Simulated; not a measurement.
# CrF6Li2, PBE: a self-consistent calculation at fixed positions

Program: an electronic-structure code (development build), plane waves with its own PAW datasets. The cell is a known structure type with other elements put in, at an estimated volume. It was generated, and needn't be a real material.

## Input

Lengths are in Å, energies in eV and positions fractional. Keys for the starting density, mixing and convergence are left out.

```yaml
crystal:
  lattice:
    - [2.454723, 4.251705, 0.0]
    - [-2.454723, 4.251705, 0.0]
    - [0.0, 0.0, 4.56701]
  atoms:
    - { symbol: Cr, position: [0.0, 0.0, 0.0] }
    - { symbol: F, position: [0.329, 0.671, 0.259] }
    - { symbol: F, position: [0.0, 0.329, 0.259] }
    - { symbol: F, position: [0.671, 0.0, 0.259] }
    - { symbol: F, position: [0.0, 0.671, 0.741] }
    - { symbol: F, position: [0.671, 0.329, 0.741] }
    - { symbol: F, position: [0.329, 0.0, 0.741] }
    - { symbol: Li, position: [0.3333, 0.3334, 0.5] }
    - { symbol: Li, position: [0.6667, 0.6666, 0.5] }
kpoints:
  mp_grid: { grid: [4, 4, 4], shift: [0.0, 0.0, 0.0] }
magnetization:
  spin_polarized: true
  magnetic_field: -5.0
scf:
  occupations: { method: fermi_dirac }
hamiltonian:
  pseudopotentials: { kind: paw }
  xc: pbe
basis:
  ecutwfc: 420
```

## Result

- Free energy: -8644.0326 eV per cell, -960.4481 eV per atom (its zero depends on the PAW datasets)
- Energy extrapolated to zero smearing: -8643.9551 eV per cell
- Valence electrons: 62
- k-points at the start of the run: 24
- Spin: collinear
- Total spin moment of the cell: about -2.0 μB

Electrons near each atom are the smooth valence density's integral over a sphere (radii in Å: Cr 1.40, F 0.96, Li 1.40). The spheres may overlap, only waves up to 11 Å⁻¹ are summed, and the values aren't ionic charges. The spin moments are the program's own, from other spheres that don't overlap.

| Atom | Electrons | Spin moment, μB |
|---|---|---|
| Cr 1 | 13.39 | -1.89 |
| F 2 | 6.67 | 0.03 |
| F 3 | 6.67 | 0.03 |
| F 4 | 6.66 | 0.03 |
| F 5 | 6.67 | 0.03 |
| F 6 | 6.67 | 0.03 |
| F 7 | 6.66 | 0.03 |
| Li 8 | 3.70 | 0.00 |
| Li 9 | 3.70 | 0.00 |

Long-wave Fourier components of the smooth valence density, as its integral over the cell times exp(-iG·r), in electrons:

| h k l | d, Å | Re | Im |
|---|---|---|---|
| 0 0 1 | 4.567 | 4.50 | 0.00 |
| 1 0 0 | 4.252 | 9.21 | 0.00 |
| 1 1 0 | 4.252 | 9.21 | 0.00 |
| 0 1 0 | 4.252 | 9.20 | 0.00 |
| 1 0 1 | 3.112 | 11.1 | 0.00 |
| 1 0 -1 | 3.112 | 11.1 | 0.00 |
| 1 1 1 | 3.112 | 11.1 | 0.00 |
| 1 1 -1 | 3.112 | 11.1 | 0.00 |
| 0 1 1 | 3.112 | 11.1 | 0.00 |
| 0 1 -1 | 3.112 | 11.1 | 0.00 |
| 2 1 0 | 2.455 | -3.11 | 0.00 |
| 1 -1 0 | 2.455 | -3.11 | 0.00 |
| 1 2 0 | 2.455 | -3.11 | 0.00 |
| 0 0 2 | 2.284 | -16.3 | 0.00 |

This state isn't known to be the ground state.
